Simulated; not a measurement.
# Cu2O2, r2SCAN +U with spin-orbit coupling: a self-consistent calculation at fixed positions

Program: an electronic-structure code (development build), plane waves with its own PAW datasets. The cell is strained, with displaced atoms. It was generated, and needn't be a real material.

## Input

Lengths are in Å, energies in eV and positions fractional. Keys for the starting density, mixing and convergence are left out.

```yaml
crystal:
  lattice:
    - [2.33194, 1.549428, -0.052943]
    - [2.397972, -1.638199, -0.046579]
    - [0.88115, -0.005263, -4.991991]
  atoms:
    - { symbol: Cu, position: [0.512342, 0.004109, 0.988763], spin: 1, spin_axis: [0.17383, -0.00104, -0.98478] }
    - { symbol: Cu, position: [0.011194, 0.498001, 0.493228], spin: -1, spin_axis: [0.17383, -0.00104, -0.98478] }
    - { symbol: O, position: [0.451599, 0.546281, 0.759933] }
    - { symbol: O, position: [0.527838, 0.456559, 0.255204] }
kpoints:
  mp_grid: { grid: [7, 7, 4], shift: [0.0, 0.5, 0.0] }
magnetization:
  noncollinear: true
  spin_orbit: true
scf:
  occupations: { method: fermi_dirac }
hamiltonian:
  pseudopotentials: { kind: paw_fr }
  xc: r2scan
  hubbard:
    projectors: all-electron-ortho-atomic
    sites: [{ species: Cu, l: d, u: 3.78, j: 1.0 }]
basis:
  ecutwfc: 500
```

## Result

- Free energy: -14392.3486 eV per cell, -3598.0871 eV per atom (its zero depends on the PAW datasets)
- Energy extrapolated to zero smearing: -14392.3482 eV per cell
- Valence electrons: 50
- k-points at the start of the run: 196
- Spin: spinor wavefunctions
- Total spin moment of the cell: about (0.0, 0.0, 0.0) μB

Electrons near each atom are the smooth valence density's integral over a sphere (radii in Å: Cu 1.40, O 0.95). The spheres may overlap, only waves up to 11 Å⁻¹ are summed, and the values aren't ionic charges. The spin moments are the program's own, under a smooth weight round each atom that overlaps its neighbours', so an atom can show some of a neighbour's spin and they needn't add up to the total.

| Atom | Electrons | Spin moment (x, y, z), μB |
|---|---|---|
| Cu 1 | 19.45 | 0.10, 0.00, -0.58 |
| Cu 2 | 19.70 | -0.10, 0.00, 0.58 |
| O 3 | 5.82 | 0.01, 0.00, -0.04 |
| O 4 | 5.84 | -0.01, 0.00, 0.06 |

Eigenvalues of the Hubbard occupation matrices (spin and orbital together):

- Cu 1 3d: 0.41 0.97 0.98 0.99 0.99 0.99 1.00 1.00 1.00 1.00
- Cu 2 3d: 0.41 0.97 0.97 0.99 0.99 0.99 0.99 1.00 1.00 1.00

Long-wave Fourier components of the smooth valence density, as its integral over the cell times exp(-iG·r), in electrons:

| h k l | d, Å | Re | Im |
|---|---|---|---|
| 0 0 1 | 4.972 | 0.14 | 0.46 |
| 0 1 0 | 2.676 | -7.89 | -0.46 |
| 1 0 0 | 2.579 | -7.71 | -0.42 |
| 0 0 2 | 2.486 | 18.4 | 3.73 |
| 0 1 1 | 2.470 | 23.9 | 1.43 |
| 1 0 1 | 2.402 | -24.1 | 0.48 |
| 1 1 0 | 2.319 | -17.9 | 2.44 |
| 1 1 1 | 2.278 | 0.41 | 0.22 |
| 0 1 -1 | 2.257 | 26.6 | -1.50 |
| 1 0 -1 | 2.191 | -25.8 | 2.96 |
| 1 1 -1 | 1.961 | -0.05 | 0.81 |
| 0 1 2 | 1.928 | 5.45 | -0.38 |
| 1 0 2 | 1.899 | 5.53 | -0.71 |
| 1 1 2 | 1.889 | -27.4 | -0.50 |

This state isn't known to be the ground state.
